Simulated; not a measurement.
# VK3O8C, PBE: a self-consistent calculation at fixed positions

Program: an electronic-structure code (development build), plane waves with its own PAW datasets. The cell is disordered. It was generated, and needn't be a real material.

## Input

Lengths are in Å, energies in eV and positions fractional. Keys for the starting density, mixing and convergence are left out.

```yaml
crystal:
  lattice:
    - [4.709165, -0.49164, 0.70112]
    - [0.131519, 6.42793, 0.135681]
    - [0.791833, 0.233167, 6.931593]
  atoms:
    - { symbol: V, position: [0.00803, 0.752263, 0.742927] }
    - { symbol: K, position: [0.85271, 0.079397, 0.112724] }
    - { symbol: K, position: [0.368689, 0.671112, 0.055054] }
    - { symbol: K, position: [0.258787, 0.266908, 0.418877] }
    - { symbol: O, position: [0.412021, 0.129851, 0.945127] }
    - { symbol: O, position: [0.683696, 0.277754, 0.600798] }
    - { symbol: O, position: [0.90846, 0.198237, 0.752859] }
    - { symbol: O, position: [0.64699, 0.979147, 0.785055] }
    - { symbol: O, position: [0.646375, 0.366458, 0.855313] }
    - { symbol: O, position: [0.795899, 0.581289, 0.524031] }
    - { symbol: O, position: [0.322741, 0.318318, 0.776355] }
    - { symbol: O, position: [0.652173, 0.755631, 0.375345] }
    - { symbol: C, position: [0.761204, 0.51526, 0.248513] }
kpoints:
  mp_grid: { grid: [4, 3, 3], shift: [0.0, 0.0, 0.5] }
magnetization:
  spin_polarized: false
scf:
  occupations: { method: fermi_dirac }
  lower_state_search: "off"
hamiltonian:
  pseudopotentials: { kind: paw }
  xc: pbe
basis:
  ecutwfc: 420
```

## Result

- Free energy: -12281.5393 eV per cell, -944.7338 eV per atom (its zero depends on the PAW datasets)
- Energy extrapolated to zero smearing: -12281.2697 eV per cell
- Valence electrons: 92
- k-points at the start of the run: 19
- Spin: not polarised

Electrons near each atom are the smooth valence density's integral over a sphere (radii in Å: V 1.40, K 1.40, O 0.95, C 1.06). The spheres may overlap, only waves up to 11 Å⁻¹ are summed, and the values aren't ionic charges.

| Atom | Electrons |
|---|---|
| V 1 | 11.51 |
| K 2 | 7.91 |
| K 3 | 7.91 |
| K 4 | 7.91 |
| O 5 | 5.41 |
| O 6 | 5.34 |
| O 7 | 5.39 |
| O 8 | 5.39 |
| O 9 | 5.37 |
| O 10 | 5.32 |
| O 11 | 5.33 |
| O 12 | 5.38 |
| C 13 | 3.14 |

Long-wave Fourier components of the smooth valence density, as its integral over the cell times exp(-iG·r), in electrons:

| h k l | d, Å | Re | Im |
|---|---|---|---|
| 0 0 1 | 6.731 | 2.81 | 19.8 |
| 0 1 0 | 6.390 | -1.71 | -7.79 |
| 0 1 1 | 4.830 | 15.6 | 2.42 |
| 1 0 0 | 4.608 | -2.75 | 14.3 |
| 0 1 -1 | 4.460 | 2.84 | -2.93 |
| 1 0 1 | 4.367 | -8.83 | -1.13 |
| 1 -1 0 | 3.923 | 5.20 | -5.40 |
| 1 -1 1 | 3.675 | 5.40 | 0.29 |
| 1 1 0 | 3.576 | -0.30 | 8.66 |
| 1 1 1 | 3.539 | -2.07 | 8.43 |
| 1 0 -1 | 3.412 | -2.44 | -10.6 |
| 0 0 2 | 3.365 | -7.95 | 4.67 |
| 0 2 0 | 3.195 | -20.7 | -8.16 |
| 1 -1 -1 | 3.161 | -19.5 | 14.1 |

This state isn't known to be the ground state.
